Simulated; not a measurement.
# BaSnAg2Se4, PBE: a self-consistent calculation at fixed positions

Program: an electronic-structure code (development build), plane waves with its own PAW datasets. The cell is strained, with displaced atoms. It was generated, and needn't be a real material.

## Input

Lengths are in Å, energies in eV and positions fractional. Keys for the starting density, mixing and convergence are left out.

```yaml
crystal:
  lattice:
    - [-3.650095, 3.789403, 4.001763]
    - [3.615175, -3.805666, 3.98659]
    - [3.421964, 3.589216, -4.016391]
  atoms:
    - { symbol: Ba, position: [0.022024, 0.987515, 0.998314] }
    - { symbol: Sn, position: [0.473167, 0.498685, 0.991109] }
    - { symbol: Ag, position: [0.676002, 0.210787, 0.52834] }
    - { symbol: Ag, position: [0.313449, 0.810545, 0.486206] }
    - { symbol: Se, position: [0.513197, 0.546679, 0.401926] }
    - { symbol: Se, position: [0.150778, 0.134196, 0.600753] }
    - { symbol: Se, position: [0.492751, 0.865797, 0.998042] }
    - { symbol: Se, position: [0.86326, 0.463477, 0.989287] }
kpoints:
  mp_grid: { grid: [4, 4, 4], shift: [0.5, 0.5, 0.5] }
magnetization:
  spin_polarized: false
scf:
  occupations: { method: fermi_dirac, width: 0.0509 }
  lower_state_search: "off"
hamiltonian:
  pseudopotentials: { kind: paw }
  xc: pbe
basis:
  ecutwfc: 420
```

## Result

- Free energy: -49035.4579 eV per cell, -6129.4322 eV per atom (its zero depends on the PAW datasets)
- Energy extrapolated to zero smearing: -49035.4579 eV per cell
- Valence electrons: 126
- k-points at the start of the run: 32
- Spin: not polarised

Electrons near each atom are the smooth valence density's integral over a sphere (radii in Å: Ba 1.40, Sn 1.40, Ag 1.40, Se 1.40). The spheres may overlap, only waves up to 11 Å⁻¹ are summed, and the values aren't ionic charges.

| Atom | Electrons |
|---|---|
| Ba 1 | 7.36 |
| Sn 2 | 12.64 |
| Ag 3 | 18.15 |
| Ag 4 | 18.10 |
| Se 5 | 15.21 |
| Se 6 | 15.28 |
| Se 7 | 15.15 |
| Se 8 | 15.20 |

Long-wave Fourier components of the smooth valence density, as its integral over the cell times exp(-iG·r), in electrons:

| h k l | d, Å | Re | Im |
|---|---|---|---|
| 0 1 -1 | 5.428 | -28.4 | 1.26 |
| 1 0 0 | 5.404 | -29.0 | -3.52 |
| 1 0 -1 | 5.299 | 6.20 | 3.95 |
| 0 1 0 | 5.253 | -2.92 | 0.60 |
| 1 -1 0 | 5.249 | -8.35 | 0.34 |
| 0 0 1 | 4.935 | -9.49 | 3.42 |
| 1 1 -1 | 3.994 | -30.8 | 2.29 |
| 1 -1 1 | 3.684 | 6.96 | 2.61 |
| 1 -1 -1 | 3.513 | 0.37 | 4.84 |
| 2 0 -1 | 3.184 | 24.9 | 33.9 |
| 0 2 -1 | 3.173 | 30.7 | 34.5 |
| 1 1 -2 | 3.119 | 21.2 | -33.4 |
| 1 1 0 | 3.091 | 26.4 | -32.8 |
| 2 -1 0 | 3.089 | 10.6 | -31.9 |

This state isn't known to be the ground state.
